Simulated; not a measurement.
# Rb4Tl2Sb2, a composed functional: a self-consistent calculation at fixed positions

Program: an electronic-structure code (development build), plane waves with its own PAW datasets. The cell is a known structure type with other elements put in, at an estimated volume. It was generated, and needn't be a real material.

## Input

Lengths are in Å, energies in eV and positions fractional. Keys for the starting density, mixing and convergence are left out.

```yaml
crystal:
  lattice:
    - [5.402513, 4.594927, 0.0]
    - [5.402513, -4.594927, 0.0]
    - [0.0, 0.0, -6.713024]
  atoms:
    - { symbol: Rb, position: [0.6752, 0.9706, 0.75] }
    - { symbol: Rb, position: [0.3248, 0.0294, 0.25] }
    - { symbol: Rb, position: [0.9706, 0.6752, 0.25] }
    - { symbol: Rb, position: [0.0294, 0.3248, 0.75] }
    - { symbol: Tl, position: [0.5, 0.5, 0.0] }
    - { symbol: Tl, position: [0.5, 0.5, 0.5] }
    - { symbol: Sb, position: [0.2127, 0.7873, 0.75] }
    - { symbol: Sb, position: [0.7873, 0.2127, 0.25] }
kpoints:
  mp_grid: { grid: [3, 3, 3], shift: [0.0, 0.0, 0.5] }
magnetization:
  spin_polarized: false
scf:
  occupations: { method: fermi_dirac, width: 0.1061 }
  lower_state_search: "off"
hamiltonian:
  pseudopotentials: { kind: paw }
  xc: { exchange: rpw86, correlation: pbe }
basis:
  ecutwfc: 420
```

## Result

- Free energy: -49341.2025 eV per cell, -6167.6503 eV per atom (its zero depends on the PAW datasets)
- Energy extrapolated to zero smearing: -49341.1012 eV per cell
- Valence electrons: 92
- k-points at the start of the run: 8
- Spin: not polarised

Electrons near each atom are the smooth valence density's integral over a sphere (radii in Å: Rb 1.40, Tl 1.40, Sb 1.40). The spheres may overlap, only waves up to 11 Å⁻¹ are summed, and the values aren't ionic charges.

| Atom | Electrons |
|---|---|
| Rb 1 | 7.45 |
| Rb 2 | 7.45 |
| Rb 3 | 7.45 |
| Rb 4 | 7.45 |
| Tl 5 | 11.26 |
| Tl 6 | 11.26 |
| Sb 7 | 13.06 |
| Sb 8 | 13.06 |

Long-wave Fourier components of the smooth valence density, as its integral over the cell times exp(-iG·r), in electrons:

| h k l | d, Å | Re | Im |
|---|---|---|---|
| 0 1 0 | 7.000 | -8.53 | 0.00 |
| 1 0 0 | 7.000 | -8.53 | 0.00 |
| 1 1 0 | 5.402 | 30.0 | 0.00 |
| 0 1 1 | 4.845 | -14.4 | 0.00 |
| 0 1 -1 | 4.845 | 14.4 | 0.00 |
| 1 0 1 | 4.845 | 14.4 | 0.00 |
| 1 0 -1 | 4.845 | -14.4 | 0.00 |
| 1 -1 0 | 4.595 | -8.68 | 0.00 |
| 1 -1 1 | 3.792 | -10.7 | 0.00 |
| 1 -1 -1 | 3.792 | 10.7 | 0.00 |
| 0 2 0 | 3.500 | 1.67 | 0.00 |
| 2 0 0 | 3.500 | 1.67 | 0.00 |
| 0 0 2 | 3.357 | -23.0 | 0.00 |
| 1 2 0 | 3.353 | -22.2 | 0.00 |

This state isn't known to be the ground state.
